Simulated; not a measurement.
# V2Cl4, PBE +U: a self-consistent calculation at fixed positions

Program: an electronic-structure code (development build), plane waves with its own PAW datasets. The cell is a known structure type with other elements put in, at an estimated volume. It was generated, and needn't be a real material.

## Input

Lengths are in Å, energies in eV and positions fractional. Keys for the starting density, mixing and convergence are left out.

```yaml
crystal:
  lattice:
    - [5.77468364, 0.0, 0.0]
    - [0.0, 5.77468364, 0.0]
    - [0.0, 0.0, 3.79599797]
  atoms:
    - { symbol: V, position: [0.0, 0.0, 0.0], spin: 3.0 }
    - { symbol: V, position: [0.5, 0.5, 0.5], spin: 3.0 }
    - { symbol: Cl, position: [0.304, 0.304, 0.0] }
    - { symbol: Cl, position: [0.696, 0.696, 0.0] }
    - { symbol: Cl, position: [0.804, 0.196, 0.5] }
    - { symbol: Cl, position: [0.196, 0.804, 0.5] }
kpoints:
  mp_grid: { grid: [3, 3, 5], shift: [0.5, 0.5, 0.0] }
magnetization:
  spin_polarized: true
scf:
  occupations: { method: fermi_dirac, width: 0.0266 }
hamiltonian:
  pseudopotentials: { kind: paw }
  xc: pbe
  hubbard:
    projectors: all-electron-ortho-atomic
    sites: [{ species: V, l: d, u_eff: 4.69 }]
basis:
  ecutwfc: 420
```

## Result

- Free energy: -10146.4437 eV per cell, -1691.0739 eV per atom (its zero depends on the PAW datasets)
- Energy extrapolated to zero smearing: -10146.4437 eV per cell
- Valence electrons: 54
- k-points at the start of the run: 9
- Spin: collinear
- Total spin moment of the cell: about 6.0 μB

Electrons near each atom are the smooth valence density's integral over a sphere (radii in Å: V 1.40, Cl 1.28). The spheres may overlap, only waves up to 11 Å⁻¹ are summed, and the values aren't ionic charges. The spin moments are the program's own, from other spheres that don't overlap.

| Atom | Electrons | Spin moment, μB |
|---|---|---|
| V 1 | 11.91 | 2.51 |
| V 2 | 11.91 | 2.51 |
| Cl 3 | 6.33 | -0.01 |
| Cl 4 | 6.33 | -0.01 |
| Cl 5 | 6.33 | -0.01 |
| Cl 6 | 6.33 | -0.01 |

Long-wave Fourier components of the smooth valence density, as the integral over the cell of the density times exp(-iG·r), in electrons:

| h k l | d, Å | Re | Im |
|---|---|---|---|
| 1 1 0 | 4.083 | 21.7 | 0.00 |
| 1 -1 0 | 4.083 | 21.7 | 0.00 |
| 0 1 1 | 3.172 | 12.2 | 0.00 |
| 0 1 -1 | 3.172 | 12.2 | 0.00 |
| 1 0 1 | 3.172 | 12.2 | 0.00 |
| 1 0 -1 | 3.172 | 12.2 | 0.00 |
| 0 2 0 | 2.887 | 5.95 | 0.00 |
| 2 0 0 | 2.887 | 5.95 | 0.00 |
| 1 1 1 | 2.780 | -11.2 | 0.00 |
| 1 1 -1 | 2.780 | -11.2 | 0.00 |
| 1 -1 1 | 2.780 | 11.2 | 0.00 |
| 1 -1 -1 | 2.780 | 11.2 | 0.00 |
| 1 2 0 | 2.583 | 6.54 | 0.00 |
| 1 -2 0 | 2.583 | -6.54 | 0.00 |

This state isn't known to be the ground state.
